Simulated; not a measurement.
# Bi2Se2, r2SCAN: a self-consistent calculation at fixed positions

Program: an electronic-structure code (development build), plane waves with its own PAW datasets. The cell is a crystal's, with a point defect. It was generated, and needn't be a real material.

## Input

Lengths are in Å, energies in eV and positions fractional. Keys for the starting density, mixing and convergence are left out.

```yaml
crystal:
  lattice:
    - [2.131881, 3.692398, -0.001714]
    - [-2.139104, 3.696568, -0.003639]
    - [0.006842, -2.470109, 9.828218]
  atoms:
    - { symbol: Bi, position: [0.478581, 0.372223, 0.222175] }
    - { symbol: Bi, position: [0.640274, 0.53874, 0.781948] }
    - { symbol: Se, position: [0.267184, 0.163918, 0.651707] }
    - { symbol: Se, position: [0.770539, 0.752828, 0.408731] }
kpoints:
  mp_grid: { grid: [5, 5, 2], shift: [0.0, 0.5, 0.5] }
magnetization:
  spin_polarized: false
scf:
  occupations: { method: fermi_dirac, width: 0.0206 }
  lower_state_search: "off"
hamiltonian:
  pseudopotentials: { kind: paw }
  xc: r2scan
basis:
  ecutwfc: 500
```

## Result

- Free energy: -35777.4669 eV per cell, -8944.3667 eV per atom (its zero depends on the PAW datasets)
- Energy extrapolated to zero smearing: -35777.4644 eV per cell
- Valence electrons: 62
- k-points at the start of the run: 25
- Spin: not polarised

Electrons near each atom are the smooth valence density's integral over a sphere (radii in Å: Bi 1.40, Se 1.40). The spheres may overlap, only waves up to 11 Å⁻¹ are summed, and the values aren't ionic charges.

| Atom | Electrons |
|---|---|
| Bi 1 | 12.61 |
| Bi 2 | 12.72 |
| Se 3 | 14.95 |
| Se 4 | 14.83 |

Long-wave Fourier components of the smooth valence density, as its integral over the cell times exp(-iG·r), in electrons:

| h k l | d, Å | Re | Im |
|---|---|---|---|
| 0 0 1 | 9.826 | -16.6 | 4.06 |
| 0 0 2 | 4.913 | -19.9 | 0.18 |
| 0 1 0 | 3.671 | -9.24 | -2.76 |
| 1 1 -1 | 3.667 | -2.68 | 5.08 |
| 1 0 0 | 3.666 | -15.0 | 5.98 |
| 0 1 -1 | 3.591 | -12.9 | -7.26 |
| 1 0 -1 | 3.584 | -11.3 | -3.09 |
| 1 1 0 | 3.582 | -13.4 | -4.22 |
| 0 1 1 | 3.305 | -0.11 | -2.26 |
| 1 1 -2 | 3.305 | -8.78 | 3.76 |
| 1 0 1 | 3.303 | 4.79 | -0.67 |
| 0 0 3 | 3.276 | 3.63 | -7.85 |
| 0 1 -2 | 3.137 | 32.9 | 17.9 |
| 1 0 -2 | 3.131 | 36.7 | 0.30 |

This state isn't known to be the ground state.
